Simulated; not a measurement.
# Hg, a composed functional: a self-consistent calculation at fixed positions

Program: an electronic-structure code (development build), plane waves with its own PAW datasets. The system is an isolated atom, molecule or cluster in a periodic box.

## Input

Lengths are in Å, energies in eV and positions fractional. Keys for the starting density, mixing and convergence are left out.

```yaml
crystal:
  lattice:
    - [8.86916, 0.0, 0.0]
    - [0.0, 8.984336, 0.0]
    - [0.0, 0.0, 11.409972]
  atoms:
    - { symbol: Hg, position: [0.673693, 0.516798, 0.935022] }
kpoints:
  mp_grid: { grid: [1, 1, 1], shift: [0.0, 0.0, 0.0] }
magnetization:
  spin_polarized: false
scf:
  occupations: { method: fermi_dirac, width: 0.1437 }
  lower_state_search: "off"
hamiltonian:
  pseudopotentials: { kind: paw }
  xc: { exchange: { rpw86: 0.86, pbe: 0.14 }, correlation: pbesol }
basis:
  ecutwfc: 420
```

## Result

- Free energy: -13899.2844 eV per cell, -13899.2844 eV per atom (its zero depends on the PAW datasets)
- Energy extrapolated to zero smearing: -13899.2844 eV per cell
- Valence electrons: 20
- k-points at the start of the run: 1
- Spin: not polarised

Electrons near each atom are the smooth valence density's integral over a sphere (radii in Å: Hg 1.40). The spheres may overlap, only waves up to 11 Å⁻¹ are summed, and the values aren't ionic charges.

| Atom | Electrons |
|---|---|
| Hg 1 | 18.45 |

Long-wave Fourier components of the smooth valence density, as its integral over the cell times exp(-iG·r), in electrons:

| h k l | d, Å | Re | Im |
|---|---|---|---|
| 0 0 1 | 11.410 | 17.7 | 7.65 |
| 0 1 0 | 8.984 | -18.8 | 1.99 |
| 1 0 0 | 8.869 | -8.68 | 16.7 |
| 0 1 1 | 7.059 | -17.4 | -5.42 |
| 0 1 -1 | 7.059 | -15.8 | 8.95 |
| 1 0 1 | 7.003 | -14.1 | 11.5 |
| 1 0 -1 | 7.003 | -1.29 | 18.1 |
| 1 1 0 | 6.312 | 6.49 | -16.6 |
| 1 -1 0 | 6.312 | 9.82 | -14.8 |
| 0 0 2 | 5.705 | 11.9 | 12.6 |
| 1 1 1 | 5.523 | 12.1 | -12.2 |
| 1 1 -1 | 5.523 | -0.59 | -17.2 |
| 1 -1 1 | 5.523 | 14.4 | -9.38 |
| 1 -1 -1 | 5.523 | 3.02 | -16.9 |

This state isn't known to be the ground state.
